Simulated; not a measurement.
# U2O4, PBE: a self-consistent calculation at fixed positions

Program: an electronic-structure code (development build), plane waves with its own PAW datasets. The cell is a known structure type with other elements put in, at an estimated volume. It was generated, and needn't be a real material.

## Input

Lengths are in Å, energies in eV and positions fractional. Keys for the starting density, mixing and convergence are left out.

```yaml
crystal:
  lattice:
    - [2.78175838, 2.78175838, 0.0]
    - [-2.78175838, 2.78175838, 0.0]
    - [0.0, 0.0, 5.56351676]
  atoms:
    - { symbol: U, position: [0.0, 0.0, 0.0], spin: 2.0 }
    - { symbol: U, position: [0.5, 0.5, 0.5], spin: 2.0 }
    - { symbol: O, position: [0.5, 0.0, 0.25] }
    - { symbol: O, position: [0.0, 0.5, 0.75] }
    - { symbol: O, position: [0.5, 0.0, 0.75] }
    - { symbol: O, position: [0.0, 0.5, 0.25] }
kpoints:
  mp_grid: { grid: [5, 5, 3], shift: [0.0, 0.0, 0.0] }
magnetization:
  spin_polarized: true
scf:
  occupations: { method: fermi_dirac }
hamiltonian:
  pseudopotentials: { kind: paw }
  xc: pbe
basis:
  ecutwfc: 420
```

## Result

- Free energy: -30460.3513 eV per cell, -5076.7252 eV per atom (its zero depends on the PAW datasets)
- Energy extrapolated to zero smearing: -30460.1626 eV per cell
- Valence electrons: 52
- k-points at the start of the run: 12
- Spin: collinear
- Total spin moment of the cell: about 4.0 μB

Electrons near each atom are the smooth valence density's integral over a sphere (radii in Å: U 1.40, O 0.95). The spheres may overlap, only waves up to 11 Å⁻¹ are summed, and the values aren't ionic charges. The spin moments are the program's own, from other spheres that don't overlap.

| Atom | Electrons | Spin moment, μB |
|---|---|---|
| U 1 | 10.86 | 1.74 |
| U 2 | 10.86 | 1.74 |
| O 3 | 5.69 | -0.05 |
| O 4 | 5.69 | -0.05 |
| O 5 | 5.69 | -0.05 |
| O 6 | 5.69 | -0.05 |

Long-wave Fourier components of the smooth valence density, as the integral over the cell of the density times exp(-iG·r), in electrons:

| h k l | d, Å | Re | Im |
|---|---|---|---|
| 0 1 1 | 3.212 | 12.3 | 0.00 |
| 0 1 -1 | 3.212 | 12.3 | 0.00 |
| 1 0 1 | 3.212 | 12.3 | 0.00 |
| 1 0 -1 | 3.212 | 12.3 | 0.00 |
| 0 0 2 | 2.782 | -7.52 | 0.00 |
| 1 1 0 | 2.782 | -7.52 | 0.00 |
| 1 -1 0 | 2.782 | -7.52 | 0.00 |
| 0 2 0 | 1.967 | 15.7 | 0.00 |
| 1 1 2 | 1.967 | 15.7 | 0.00 |
| 1 1 -2 | 1.967 | 15.7 | 0.00 |
| 1 -1 2 | 1.967 | 15.7 | 0.00 |
| 1 -1 -2 | 1.967 | 15.7 | 0.00 |
| 2 0 0 | 1.967 | 15.7 | 0.00 |
| 0 1 3 | 1.677 | 1.76 | 0.00 |

This state isn't known to be the ground state. An open f shell has many self-consistent states, and a run often ends in a higher one.
